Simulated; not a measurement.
# TiS2Li, a composed functional: a self-consistent calculation at fixed positions

Program: an electronic-structure code (development build), plane waves with its own PAW datasets. The cell is strained, with displaced atoms. It was generated, and needn't be a real material.

## Input

Lengths are in Å, energies in eV and positions fractional. Keys for the starting density, mixing and convergence are left out.

```yaml
crystal:
  lattice:
    - [3.330055, 0.006187, 0.003028]
    - [-1.659669, 2.878618, -0.009151]
    - [0.005064, -0.014747, 5.586651]
  atoms:
    - { symbol: Ti, position: [0.980881, 0.985549, 5.3e-05] }
    - { symbol: S, position: [0.290213, 0.614557, 0.236804] }
    - { symbol: S, position: [0.656171, 0.350984, 0.738615] }
    - { symbol: Li, position: [0.070428, 0.04499, 0.497521] }
kpoints:
  mp_grid: { grid: [6, 6, 3], shift: [0.5, 0.0, 0.5] }
magnetization:
  spin_polarized: false
scf:
  occupations: { method: gaussian, width: 0.1215 }
  lower_state_search: "off"
hamiltonian:
  pseudopotentials: { kind: paw }
  xc: { exchange: r2scan, correlation: pbe }
basis:
  ecutwfc: 500
```

## Result

- Free energy: -4527.1636 eV per cell, -1131.7909 eV per atom (its zero depends on the PAW datasets)
- Energy extrapolated to zero smearing: -4527.1583 eV per cell
- Valence electrons: 27
- k-points at the start of the run: 54
- Spin: not polarised

Electrons near each atom are the smooth valence density's integral over a sphere (radii in Å: Ti 1.40, S 1.32, Li 1.40). The spheres may overlap, only waves up to 11 Å⁻¹ are summed, and the values aren't ionic charges.

| Atom | Electrons |
|---|---|
| Ti 1 | 11.38 |
| S 2 | 5.74 |
| S 3 | 5.66 |
| Li 4 | 3.54 |

Long-wave Fourier components of the smooth valence density, as its integral over the cell times exp(-iG·r), in electrons:

| h k l | d, Å | Re | Im |
|---|---|---|---|
| 0 0 1 | 5.587 | 7.64 | -0.03 |
| 1 0 0 | 2.888 | 6.66 | -0.32 |
| 0 1 0 | 2.882 | 5.41 | -0.26 |
| 1 -1 0 | 2.879 | 6.91 | -0.21 |
| 0 0 2 | 2.793 | 3.93 | -0.69 |
| 1 0 -1 | 2.567 | 8.31 | 1.88 |
| 0 1 -1 | 2.567 | 1.77 | 1.00 |
| 1 0 1 | 2.564 | 1.27 | 0.60 |
| 1 -1 1 | 2.563 | 8.18 | 0.94 |
| 0 1 1 | 2.555 | 7.38 | 1.57 |
| 1 -1 -1 | 2.555 | 1.05 | 0.55 |
| 0 1 -2 | 2.011 | 7.28 | -0.07 |
| 1 -1 2 | 2.009 | 6.98 | 0.08 |
| 1 0 -2 | 2.009 | 6.82 | -0.09 |

This state isn't known to be the ground state.
